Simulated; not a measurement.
# O2GdRb, r2SCANh: a self-consistent calculation at fixed positions

Program: an electronic-structure code (development build), plane waves with its own PAW datasets. The cell is a known structure type with other elements put in, then strained and with its atoms displaced. It was generated, and needn't be a real material.

## Input

Lengths are in Å, energies in eV and positions fractional. Keys for the starting density, mixing and convergence are left out.

```yaml
crystal:
  lattice:
    - [3.508777, 0.017727, -0.011703]
    - [-1.739036, 3.032349, 0.007839]
    - [-1.771208, 1.009176, 6.561791]
  atoms:
    - { symbol: O, position: [0.226619, 0.788708, 0.677066] }
    - { symbol: O, position: [0.820841, 0.229165, 0.319698] }
    - { symbol: Gd, position: [0.511893, 0.493152, 0.500691], spin: 7.0 }
    - { symbol: Rb, position: [0.986919, 0.004825, 0.992524] }
kpoints:
  mp_grid: { grid: [4, 4, 2], shift: [0, 0, 0] }
magnetization:
  spin_polarized: true
scf:
  occupations: { method: cold, width: 0.021 }
hamiltonian:
  pseudopotentials: { kind: paw }
  xc: r2scanh
basis:
  ecutwfc: 500
```

## Result

The hybrid ran on the mesh above. Its free energy and density were then corrected to a 6×6×3 mesh, by adding the change that an r2SCAN run showed between the two meshes.

- Free energy: -13766.2694 eV per cell, -3441.5673 eV per atom (its zero depends on the PAW datasets)
- Valence electrons: 39
- k-points at the start of the run: 20
- Spin: collinear
- Total spin moment of the cell: about 7.0 μB

Electrons near each atom are the smooth valence density's integral over a sphere (radii in Å: O 0.95, Gd 1.40, Rb 1.40). The spheres may overlap, only waves up to 11 Å⁻¹ are summed, and the values aren't ionic charges. The spin moments are the program's own, from other spheres that don't overlap.

| Atom | Electrons | Spin moment, μB |
|---|---|---|
| O 1 | 5.72 | -0.03 |
| O 2 | 5.71 | -0.03 |
| Gd 3 | 15.81 | 6.86 |
| Rb 4 | 7.52 | 0.00 |

Long-wave Fourier components of the smooth valence density, as its integral over the cell times exp(-iG·r), in electrons:

| h k l | d, Å | Re | Im |
|---|---|---|---|
| 0 0 1 | 6.555 | -13.3 | 0.35 |
| 0 0 2 | 3.278 | 9.65 | 0.21 |
| 1 0 0 | 3.014 | -3.52 | 0.72 |
| 0 1 0 | 3.005 | -4.49 | -0.67 |
| 1 -1 -1 | 2.994 | -6.48 | 1.49 |
| 1 0 -1 | 2.920 | 5.31 | 0.85 |
| 0 1 1 | 2.906 | 5.40 | 0.86 |
| 1 -1 0 | 2.887 | 6.01 | 0.00 |
| 1 0 1 | 2.587 | 18.4 | -1.14 |
| 0 1 -1 | 2.585 | 19.1 | -0.28 |
| 1 -1 -2 | 2.584 | 19.9 | -1.78 |
| 1 0 -2 | 2.417 | -1.22 | -0.20 |
| 0 1 2 | 2.407 | -0.53 | -0.28 |
| 1 -1 1 | 2.391 | 0.60 | 0.97 |

This state isn't known to be the ground state.
